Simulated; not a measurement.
# LuKS2, a composed functional: a self-consistent calculation at fixed positions

Program: an electronic-structure code (development build), plane waves with its own PAW datasets. The cell is strained, with displaced atoms. It was generated, and needn't be a real material.

## Input

Lengths are in Å, energies in eV and positions fractional. Keys for the starting density, mixing and convergence are left out.

```yaml
crystal:
  lattice:
    - [4.014734, -0.004174, 0.033728]
    - [-2.010982, 3.46771, -0.057618]
    - [-1.946307, 1.070418, 7.283469]
  atoms:
    - { symbol: Lu, position: [0.484211, 0.50125, 0.49232] }
    - { symbol: K, position: [0.011111, 0.002269, 0.009006] }
    - { symbol: S, position: [0.270892, 0.715007, 0.718329] }
    - { symbol: S, position: [0.747095, 0.204911, 0.280491] }
kpoints:
  mp_grid: { grid: [5, 5, 3], shift: [0.5, 0.5, 0.5] }
magnetization:
  spin_polarized: false
scf:
  occupations: { method: gaussian, width: 0.106 }
  lower_state_search: "off"
hamiltonian:
  pseudopotentials: { kind: paw }
  xc: { exchange: r2scan, correlation: pbe }
basis:
  ecutwfc: 500
```

## Result

- Free energy: -18104.2444 eV per cell, -4526.0611 eV per atom (its zero depends on the PAW datasets)
- Energy extrapolated to zero smearing: -18104.2444 eV per cell
- Valence electrons: 46
- k-points at the start of the run: 38
- Spin: not polarised

Electrons near each atom are the smooth valence density's integral over a sphere (radii in Å: Lu 1.40, K 1.40, S 1.32). The spheres may overlap, only waves up to 11 Å⁻¹ are summed, and the values aren't ionic charges.

| Atom | Electrons |
|---|---|
| Lu 1 | 22.69 |
| K 2 | 7.89 |
| S 3 | 5.40 |
| S 4 | 5.43 |

Long-wave Fourier components of the smooth valence density, as its integral over the cell times exp(-iG·r), in electrons:

| h k l | d, Å | Re | Im |
|---|---|---|---|
| 0 0 1 | 7.312 | -17.1 | -1.53 |
| 0 0 2 | 3.656 | 18.0 | 1.10 |
| 0 1 0 | 3.435 | -12.5 | 0.12 |
| 1 0 0 | 3.430 | -13.1 | -2.18 |
| 1 -1 -1 | 3.420 | -11.1 | -1.58 |
| 1 -1 0 | 3.339 | 17.5 | 3.62 |
| 1 0 -1 | 3.307 | 17.5 | 1.23 |
| 0 1 1 | 3.282 | 17.5 | -1.24 |
| 0 1 -1 | 2.961 | 27.0 | 0.53 |
| 1 0 1 | 2.937 | 26.9 | 1.59 |
| 1 -1 -2 | 2.901 | 26.0 | -0.99 |
| 1 -1 1 | 2.760 | -10.8 | -3.30 |
| 1 0 -2 | 2.718 | -9.55 | 0.01 |
| 0 1 2 | 2.688 | -9.98 | -1.57 |

This state isn't known to be the ground state.
